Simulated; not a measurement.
# N2SbTh2, PBE: a self-consistent calculation at fixed positions

Program: an electronic-structure code (development build), plane waves with its own PAW datasets. The cell matches entry 2106251 of the Crystallography Open Database, at 0.991 times its volume per atom.

## Input

Lengths are in Å, energies in eV and positions fractional. Keys for the starting density, mixing and convergence are left out.

```yaml
crystal:
  lattice:
    - [0.0, 4.037412, 0.0]
    - [4.037412, 0.0, 0.0]
    - [2.018706, 2.018706, -6.765582]
  atoms:
    - { symbol: "N", position: [0.25, 0.75, 0.5] }
    - { symbol: "N", position: [0.75, 0.25, 0.5] }
    - { symbol: Sb, position: [0.0, 0.0, 0.0] }
    - { symbol: Th, position: [0.344, 0.344, 0.312] }
    - { symbol: Th, position: [0.656, 0.656, 0.688] }
kpoints:
  mp_grid: { grid: [5, 5, 3], shift: [0.0, 0.0, 0.0] }
magnetization:
  spin_polarized: false
scf:
  occupations: { method: cold, width: 0.0294 }
  lower_state_search: "off"
hamiltonian:
  pseudopotentials: { kind: paw }
  xc: pbe
basis:
  ecutwfc: 420
```

## Result

- Free energy: -33727.1321 eV per cell, -6745.4264 eV per atom (its zero depends on the PAW datasets)
- Energy extrapolated to zero smearing: -33727.1322 eV per cell
- Valence electrons: 49
- k-points at the start of the run: 24
- Spin: not polarised

Electrons near each atom are the smooth valence density's integral over a sphere (radii in Å: N 1.02, Sb 1.40, Th 1.40). The spheres may overlap, only waves up to 11 Å⁻¹ are summed, and the values aren't ionic charges.

| Atom | Electrons |
|---|---|
| N 1 | 4.92 |
| N 2 | 4.92 |
| Sb 3 | 13.12 |
| Th 4 | 8.64 |
| Th 5 | 8.64 |

Long-wave Fourier components of the smooth valence density, as its integral over the cell times exp(-iG·r), in electrons:

| h k l | d, Å | Re | Im |
|---|---|---|---|
| 0 0 1 | 6.766 | -3.36 | 0.00 |
| 0 1 0 | 3.869 | 4.27 | 0.00 |
| 0 1 1 | 3.869 | 4.27 | 0.00 |
| 1 0 0 | 3.869 | 4.27 | 0.00 |
| 1 0 1 | 3.869 | 4.27 | 0.00 |
| 0 0 2 | 3.383 | 10.6 | 0.00 |
| 0 1 2 | 3.008 | 16.5 | 0.00 |
| 0 1 -1 | 3.008 | 16.5 | 0.00 |
| 1 0 2 | 3.008 | 16.5 | 0.00 |
| 1 0 -1 | 3.008 | 16.5 | 0.00 |
| 1 1 1 | 2.855 | 8.71 | 0.00 |
| 1 -1 0 | 2.855 | 8.71 | 0.00 |
| 1 1 0 | 2.630 | 11.9 | 0.00 |
| 1 1 2 | 2.630 | 11.9 | 0.00 |

This state isn't known to be the ground state.
